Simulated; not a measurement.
# C3NH7, PBE: a self-consistent calculation at fixed positions

Program: an electronic-structure code (development build), plane waves with its own PAW datasets. The system is an isolated atom, molecule or cluster in a periodic box.

## Input

Lengths are in Å, energies in eV and positions fractional. Keys for the starting density, mixing and convergence are left out.

```yaml
crystal:
  lattice:
    - [11.157231, 0.0, 0.0]
    - [0.0, 11.195662, 0.0]
    - [0.0, 0.0, 9.705362]
  atoms:
    - { symbol: C, position: [0.607748602, 0.504123003, 0.533481118] }
    - { symbol: C, position: [0.474154687, 0.502451452, 0.493343475] }
    - { symbol: C, position: [0.432751088, 0.410447511, 0.421680657] }
    - { symbol: "N", position: [0.39402795, 0.601287038, 0.526296904] }
    - { symbol: H, position: [0.661365811, 0.516939234, 0.444529875] }
    - { symbol: H, position: [0.619659479, 0.576116154, 0.603657716] }
    - { symbol: H, position: [0.627801713, 0.421411198, 0.583706027] }
    - { symbol: H, position: [0.338634189, 0.408865034, 0.389291992] }
    - { symbol: H, position: [0.487804072, 0.337471764, 0.394168809] }
    - { symbol: H, position: [0.401137659, 0.662528236, 0.445874142] }
    - { symbol: H, position: [0.432583308, 0.643564256, 0.610708008] }
kpoints:
  mp_grid: { grid: [1, 1, 1], shift: [0.0, 0.0, 0.0] }
magnetization:
  spin_polarized: false
scf:
  occupations: { method: fermi_dirac, width: 0.0924 }
  lower_state_search: "off"
hamiltonian:
  pseudopotentials: { kind: paw }
  xc: pbe
basis:
  ecutwfc: 420
```

## Result

- Free energy: -1248.5594 eV per cell, -113.5054 eV per atom (its zero depends on the PAW datasets)
- Energy extrapolated to zero smearing: -1248.5594 eV per cell
- Valence electrons: 24
- k-points at the start of the run: 1
- Spin: not polarised

Electrons near each atom are the smooth valence density's integral over a sphere (radii in Å: C 1.06, N 1.02, H 0.66). The spheres may overlap, only waves up to 11 Å⁻¹ are summed, and the values aren't ionic charges.

| Atom | Electrons |
|---|---|
| C 1 | 4.70 |
| C 2 | 4.70 |
| C 3 | 4.65 |
| N 4 | 5.41 |
| H 5 | 0.91 |
| H 6 | 0.91 |
| H 7 | 0.90 |
| H 8 | 0.86 |
| H 9 | 0.91 |
| H 10 | 0.92 |
| H 11 | 0.93 |

Long-wave Fourier components of the smooth valence density, as its integral over the cell times exp(-iG·r), in electrons:

| h k l | d, Å | Re | Im |
|---|---|---|---|
| 0 1 0 | 11.196 | -20.0 | 1.23 |
| 1 0 0 | 11.157 | -19.1 | -2.59 |
| 0 0 1 | 9.705 | -21.2 | -0.52 |
| 1 1 0 | 7.903 | 16.9 | 0.59 |
| 1 -1 0 | 7.903 | 14.8 | 2.01 |
| 0 1 1 | 7.333 | 15.4 | -1.25 |
| 0 1 -1 | 7.333 | 20.2 | -1.70 |
| 1 0 1 | 7.323 | 15.3 | 2.86 |
| 1 0 -1 | 7.323 | 18.5 | 1.66 |
| 1 1 1 | 6.128 | -11.9 | 0.49 |
| 1 1 -1 | 6.128 | -18.7 | -0.85 |
| 1 -1 1 | 6.128 | -13.6 | -3.34 |
| 1 -1 -1 | 6.128 | -12.4 | -0.75 |
| 0 2 0 | 5.598 | 11.0 | -1.61 |

This state isn't known to be the ground state.
